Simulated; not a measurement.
# Si2Zr4, a composed functional: a self-consistent calculation at fixed positions

Program: an electronic-structure code (development build), plane waves with its own PAW datasets. The cell is a slab in vacuum. It was generated, and needn't be a real material.

## Input

Lengths are in Å, energies in eV and positions fractional. Keys for the starting density, mixing and convergence are left out.

```yaml
crystal:
  lattice:
    - [5.314829, 0.0, 0.0]
    - [-1.111958, -5.457373, 0.0]
    - [0.0, 0.0, 19.63581188]
  atoms:
    - { symbol: Si, position: [0.906595, 0.098592, 0.44756352] }
    - { symbol: Si, position: [0.717508, 0.303307, 0.55513968] }
    - { symbol: Zr, position: [0.590152, 0.771236, 0.53504571] }
    - { symbol: Zr, position: [0.429939, 0.230147, 0.43288253] }
    - { symbol: Zr, position: [0.042554, 0.622654, 0.46782287] }
    - { symbol: Zr, position: [0.196079, 0.164945, 0.56711747] }
kpoints:
  mp_grid: { grid: [4, 4, 1], shift: [0.0, 0.5, 0.0] }
magnetization:
  spin_polarized: false
scf:
  occupations: { method: fermi_dirac }
  lower_state_search: "off"
hamiltonian:
  pseudopotentials: { kind: paw }
  xc: { exchange: r2scan, correlation: pbe }
efield:
  axis: 3
  dipole_correction: true
basis:
  ecutwfc: 500
```

## Result

- Free energy: -18053.1998 eV per cell, -3008.8666 eV per atom (its zero depends on the PAW datasets)
- Energy extrapolated to zero smearing: -18053.0849 eV per cell
- Valence electrons: 56
- k-points at the start of the run: 8
- Spin: not polarised

Electrons near each atom are the smooth valence density's integral over a sphere (radii in Å: Si 1.40, Zr 1.40). The spheres may overlap, only waves up to 11 Å⁻¹ are summed, and the values aren't ionic charges.

| Atom | Electrons |
|---|---|
| Si 1 | 3.41 |
| Si 2 | 3.41 |
| Zr 3 | 9.87 |
| Zr 4 | 9.92 |
| Zr 5 | 9.87 |
| Zr 6 | 9.93 |

Long-wave Fourier components of the smooth valence density, as its integral over the cell times exp(-iG·r), in electrons:

| h k l | d, Å | Re | Im |
|---|---|---|---|
| 0 0 1 | 19.636 | -51.8 | 0.27 |
| 0 0 2 | 9.818 | 40.8 | -0.46 |
| 0 0 3 | 6.545 | -26.1 | 0.53 |
| 0 1 0 | 5.457 | 1.78 | -5.72 |
| 0 1 1 | 5.258 | -2.08 | 6.14 |
| 0 1 -1 | 5.258 | -0.49 | 2.37 |
| 1 0 0 | 5.208 | -2.35 | -5.71 |
| 1 0 1 | 5.034 | 1.96 | 5.18 |
| 1 0 -1 | 5.034 | 2.07 | 4.83 |
| 0 0 4 | 4.909 | 11.5 | -0.47 |
| 0 1 2 | 4.770 | 1.45 | -3.92 |
| 0 1 -2 | 4.770 | -1.49 | 3.11 |
| 1 0 2 | 4.601 | -0.86 | -3.07 |
| 1 0 -2 | 4.601 | -1.32 | -3.07 |

This state isn't known to be the ground state.
